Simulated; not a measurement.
# AlIr, a composed functional: a self-consistent calculation at fixed positions

Program: an electronic-structure code (development build), plane waves with its own PAW datasets. The cell is a known structure type with other elements put in, at an estimated volume. It was generated, and needn't be a real material.

## Input

Lengths are in Å, energies in eV and positions fractional. Keys for the starting density, mixing and convergence are left out.

```yaml
crystal:
  lattice:
    - [2.88514298, 0.0, 0.0]
    - [0.0, 2.88514298, 0.0]
    - [0.0, 0.0, 2.88514298]
  atoms:
    - { symbol: Al, position: [0.5, 0.5, 0.5] }
    - { symbol: Ir, position: [0.0, 0.0, 0.0] }
kpoints:
  mp_grid: { grid: [6, 6, 6], shift: [0.5, 0.5, 0.5] }
magnetization:
  spin_polarized: false
scf:
  occupations: { method: fermi_dirac }
  lower_state_search: "off"
hamiltonian:
  pseudopotentials: { kind: paw }
  xc: { exchange: rpbe, correlation: lyp }
basis:
  ecutwfc: 420
```

## Result

- Free energy: -12476.8799 eV per cell, -6238.4400 eV per atom (its zero depends on the PAW datasets)
- Energy extrapolated to zero smearing: -12476.8776 eV per cell
- Valence electrons: 20
- k-points at the start of the run: 10
- Spin: not polarised

Electrons near each atom are the smooth valence density's integral over a sphere (radii in Å: Al 1.40, Ir 1.40). The spheres may overlap, only waves up to 11 Å⁻¹ are summed, and the values aren't ionic charges.

| Atom | Electrons |
|---|---|
| Al 1 | 3.22 |
| Ir 2 | 16.59 |

Long-wave Fourier components of the smooth valence density, as its integral over the cell times exp(-iG·r), in electrons:

| h k l | d, Å | Re | Im |
|---|---|---|---|
| 0 0 1 | 2.885 | 9.16 | 0.00 |
| 0 1 0 | 2.885 | 9.16 | 0.00 |
| 1 0 0 | 2.885 | 9.16 | 0.00 |
| 0 1 1 | 2.040 | 5.76 | 0.00 |
| 0 1 -1 | 2.040 | 5.76 | 0.00 |
| 1 0 1 | 2.040 | 5.76 | 0.00 |
| 1 0 -1 | 2.040 | 5.76 | 0.00 |
| 1 1 0 | 2.040 | 5.76 | 0.00 |
| 1 -1 0 | 2.040 | 5.76 | 0.00 |
| 1 1 1 | 1.666 | 4.00 | 0.00 |
| 1 1 -1 | 1.666 | 4.00 | 0.00 |
| 1 -1 1 | 1.666 | 4.00 | 0.00 |
| 1 -1 -1 | 1.666 | 4.00 | 0.00 |
| 0 0 2 | 1.443 | 2.35 | 0.00 |

This state isn't known to be the ground state.
